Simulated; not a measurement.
# Sn2Ir6, r2SCAN: a self-consistent calculation at fixed positions

Program: an electronic-structure code (development build), plane waves with its own PAW datasets. The cell is a known structure type with other elements put in, at an estimated volume. It was generated, and needn't be a real material.

## Input

Lengths are in Å, energies in eV and positions fractional. Keys for the starting density, mixing and convergence are left out.

```yaml
crystal:
  lattice:
    - [5.3978052, 0.0, 0.0]
    - [0.0, 5.3978052, 0.0]
    - [0.0, 0.0, 5.3978052]
  atoms:
    - { symbol: Sn, position: [0.0, 0.0, 0.0] }
    - { symbol: Sn, position: [0.5, 0.5, 0.5] }
    - { symbol: Ir, position: [0.25, 0.0, 0.5] }
    - { symbol: Ir, position: [0.5, 0.75, 0.0] }
    - { symbol: Ir, position: [0.75, 0.0, 0.5] }
    - { symbol: Ir, position: [0.5, 0.25, 0.0] }
    - { symbol: Ir, position: [0.0, 0.5, 0.75] }
    - { symbol: Ir, position: [0.0, 0.5, 0.25] }
kpoints:
  mp_grid: { grid: [4, 4, 4], shift: [0.5, 0.5, 0.5] }
magnetization:
  spin_polarized: false
scf:
  occupations: { method: fermi_dirac }
  lower_state_search: "off"
hamiltonian:
  pseudopotentials: { kind: paw }
  xc: r2scan
basis:
  ecutwfc: 500
```

## Result

- Free energy: -83761.6562 eV per cell, -10470.2070 eV per atom (its zero depends on the PAW datasets)
- Energy extrapolated to zero smearing: -83761.3825 eV per cell
- Valence electrons: 130
- k-points at the start of the run: 4
- Spin: not polarised

Electrons near each atom are the smooth valence density's integral over a sphere (radii in Å: Sn 1.40, Ir 1.40). The spheres may overlap, only waves up to 11 Å⁻¹ are summed, and the values aren't ionic charges.

| Atom | Electrons |
|---|---|
| Sn 1 | 12.09 |
| Sn 2 | 12.09 |
| Ir 3 | 15.67 |
| Ir 4 | 15.67 |
| Ir 5 | 15.67 |
| Ir 6 | 15.67 |
| Ir 7 | 15.67 |
| Ir 8 | 15.67 |

Long-wave Fourier components of the smooth valence density, as its integral over the cell times exp(-iG·r), in electrons:

| h k l | d, Å | Re | Im |
|---|---|---|---|
| 0 1 1 | 3.817 | -4.84 | 0.00 |
| 0 1 -1 | 3.817 | -4.84 | 0.00 |
| 1 0 1 | 3.817 | -4.84 | 0.00 |
| 1 0 -1 | 3.817 | -4.84 | 0.00 |
| 1 1 0 | 3.817 | -4.84 | 0.00 |
| 1 -1 0 | 3.817 | -4.84 | 0.00 |
| 0 0 2 | 2.699 | 32.5 | 0.00 |
| 0 2 0 | 2.699 | 32.5 | 0.00 |
| 2 0 0 | 2.699 | 32.5 | 0.00 |
| 0 1 2 | 2.414 | 30.7 | 0.00 |
| 0 1 -2 | 2.414 | 30.7 | 0.00 |
| 0 2 1 | 2.414 | -30.7 | 0.00 |
| 0 2 -1 | 2.414 | -30.7 | 0.00 |
| 1 0 2 | 2.414 | -30.7 | 0.00 |

This state isn't known to be the ground state.
